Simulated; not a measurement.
# Ba2Fe2P2F2, PBE: a self-consistent calculation at fixed positions

Program: an electronic-structure code (development build), plane waves with its own PAW datasets. The cell is a known structure type with other elements put in, then strained and with its atoms displaced. It was generated, and needn't be a real material.

## Input

Lengths are in Å, energies in eV and positions fractional. Keys for the starting density, mixing and convergence are left out.

```yaml
crystal:
  lattice:
    - [4.196104, -0.152284, 0.156774]
    - [-0.152284, 4.231909, 0.083788]
    - [0.356517, 0.190542, 9.362031]
  atoms:
    - { symbol: Ba, position: [0.233946, 0.246867, 0.337751], spin: 0.0 }
    - { symbol: Ba, position: [0.757791, 0.730632, 0.668118], spin: 0.0 }
    - { symbol: Fe, position: [0.251778, 0.740097, 0.995076], spin: 4.0 }
    - { symbol: Fe, position: [0.746477, 0.247994, 0.006237], spin: -4.0 }
    - { symbol: P, position: [0.758829, 0.762808, 0.139038], spin: 0.0 }
    - { symbol: P, position: [0.257128, 0.237577, 0.852051], spin: 0.0 }
    - { symbol: F, position: [0.259687, 0.749313, 0.499959], spin: 0.0 }
    - { symbol: F, position: [0.748849, 0.244823, 0.492917], spin: 0.0 }
kpoints:
  mp_grid: { grid: [4, 4, 2], shift: [0.0, 0.5, 0.0] }
magnetization:
  spin_polarized: true
scf:
  occupations: { method: fermi_dirac }
hamiltonian:
  pseudopotentials: { kind: paw }
  xc: pbe
basis:
  ecutwfc: 420
```

## Result

- Free energy: -23996.5424 eV per cell, -2999.5678 eV per atom (its zero depends on the PAW datasets)
- Energy extrapolated to zero smearing: -23996.4558 eV per cell
- Valence electrons: 76
- k-points at the start of the run: 16
- Spin: collinear
- Total spin moment of the cell: about 0.0 μB

Electrons near each atom are the smooth valence density's integral over a sphere (radii in Å: Ba 1.40, Fe 1.40, P 1.39, F 0.96). The spheres may overlap, only waves up to 11 Å⁻¹ are summed, and the values aren't ionic charges. The spin moments are the program's own, from other spheres that don't overlap.

| Atom | Electrons | Spin moment, μB |
|---|---|---|
| Ba 1 | 7.40 | 0.00 |
| Ba 2 | 7.38 | 0.00 |
| Fe 3 | 15.40 | 2.50 |
| Fe 4 | 15.40 | -2.50 |
| P 5 | 4.55 | 0.00 |
| P 6 | 4.50 | -0.01 |
| F 7 | 6.72 | 0.00 |
| F 8 | 6.72 | 0.00 |

Long-wave Fourier components of the smooth valence density, as its integral over the cell times exp(-iG·r), in electrons:

| h k l | d, Å | Re | Im |
|---|---|---|---|
| 0 0 1 | 9.335 | 13.8 | -0.11 |
| 0 0 2 | 4.668 | 32.6 | 0.49 |
| 0 1 0 | 4.221 | -0.57 | -0.07 |
| 1 0 0 | 4.178 | -0.05 | 0.02 |
| 1 0 1 | 3.929 | -3.51 | -0.17 |
| 0 1 1 | 3.911 | -5.78 | -0.39 |
| 0 1 -1 | 3.783 | 5.03 | 0.91 |
| 1 0 -1 | 3.708 | 2.57 | 0.66 |
| 1 0 2 | 3.241 | 11.0 | -0.06 |
| 0 1 2 | 3.202 | 9.27 | 0.43 |
| 0 0 3 | 3.112 | 15.6 | -1.75 |
| 1 -1 0 | 3.087 | -23.3 | 0.73 |
| 0 1 -2 | 3.064 | -8.99 | -0.36 |
| 1 0 -2 | 3.000 | -11.5 | -0.04 |

This state isn't known to be the ground state.
